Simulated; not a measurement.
# Rh3Cr3As3Au4Pb2P4, PBE: a self-consistent calculation at fixed positions

Program: an electronic-structure code (development build), plane waves with its own PAW datasets. The cell is a stack of two films. It was generated, and needn't be a real material.

## Input

Lengths are in Å, energies in eV and positions fractional. Keys for the starting density, mixing and convergence are left out.

```yaml
crystal:
  lattice:
    - [6.099015, -0.0344, -0.006065]
    - [-0.420335, -3.395224, -0.007576]
    - [-0.016651, 0.039599, 16.737589]
  atoms:
    - { symbol: Rh, position: [0.269626, 0.558712, 0.045424] }
    - { symbol: Rh, position: [0.365666, 0.540419, 0.326741] }
    - { symbol: Rh, position: [0.889316, 0.541861, 0.14722] }
    - { symbol: Cr, position: [0.592506, 0.016664, 0.045108] }
    - { symbol: Cr, position: [0.20289, 0.060908, 0.204413] }
    - { symbol: Cr, position: [0.71637, 0.034874, 0.265616] }
    - { symbol: As, position: [0.002497, 0.059288, 0.043597] }
    - { symbol: As, position: [0.005555, 0.548401, 0.298949] }
    - { symbol: As, position: [0.50588, 0.570274, 0.163665] }
    - { symbol: Au, position: [0.622445, 0.800451, 0.907795] }
    - { symbol: Au, position: [0.522676, 0.271132, 0.617847] }
    - { symbol: Au, position: [0.064032, 0.02246, 0.478634] }
    - { symbol: Au, position: [0.074356, 0.058613, 0.762794] }
    - { symbol: Pb, position: [0.111726, 0.593825, 0.908547] }
    - { symbol: Pb, position: [0.033989, 0.510145, 0.620414] }
    - { symbol: P, position: [0.683981, 0.841802, 0.447733] }
    - { symbol: P, position: [0.477339, 0.227828, 0.736795] }
    - { symbol: P, position: [0.491512, 0.243886, 0.500065] }
    - { symbol: P, position: [0.669586, 0.81137, 0.792963] }
kpoints:
  mp_grid: { grid: [3, 5, 1], shift: [0.0, 0.0, 0.5] }
magnetization:
  spin_polarized: false
scf:
  occupations: { method: fermi_dirac }
  lower_state_search: "off"
hamiltonian:
  pseudopotentials: { kind: paw }
  xc: pbe
basis:
  ecutwfc: 420
```

## Result

- Free energy: -123335.4866 eV per cell, -6491.3414 eV per atom (its zero depends on the PAW datasets)
- Energy extrapolated to zero smearing: -123335.1953 eV per cell
- Valence electrons: 262
- k-points at the start of the run: 8
- Spin: not polarised

Electrons near each atom are the smooth valence density's integral over a sphere (radii in Å: Rh 1.40, Cr 1.40, As 1.40, Au 1.40, Pb 1.40, P 1.39). The spheres may overlap, only waves up to 11 Å⁻¹ are summed, and the values aren't ionic charges.

| Atom | Electrons |
|---|---|
| Rh 1 | 16.79 |
| Rh 2 | 16.18 |
| Rh 3 | 16.49 |
| Cr 4 | 13.49 |
| Cr 5 | 13.30 |
| Cr 6 | 13.23 |
| As 7 | 14.61 |
| As 8 | 14.42 |
| As 9 | 14.48 |
| Au 10 | 18.34 |
| Au 11 | 18.64 |
| Au 12 | 17.83 |
| Au 13 | 17.89 |
| Pb 14 | 12.13 |
| Pb 15 | 12.00 |
| P 16 | 4.71 |
| P 17 | 5.52 |
| P 18 | 5.63 |
| P 19 | 5.78 |

Long-wave Fourier components of the smooth valence density, as its integral over the cell times exp(-iG·r), in electrons:

| h k l | d, Å | Re | Im |
|---|---|---|---|
| 0 0 1 | 16.737 | 29.3 | -30.8 |
| 0 0 2 | 8.369 | -5.03 | -24.9 |
| 1 0 0 | 6.057 | 14.7 | -13.5 |
| 1 0 -1 | 5.700 | -3.56 | 6.08 |
| 1 0 1 | 5.691 | -5.67 | 5.95 |
| 0 0 3 | 5.579 | 5.50 | 11.1 |
| 1 0 -2 | 4.913 | -4.24 | -6.47 |
| 1 0 2 | 4.901 | -2.08 | 2.88 |
| 0 0 4 | 4.184 | 5.75 | -15.4 |
| 1 0 -3 | 4.109 | 0.59 | 8.65 |
| 1 0 3 | 4.098 | -25.8 | -26.9 |
| 1 0 -4 | 3.447 | 35.7 | -9.69 |
| 1 0 4 | 3.439 | 19.6 | -15.7 |
| 0 1 0 | 3.397 | -0.17 | 4.85 |

This state isn't known to be the ground state.
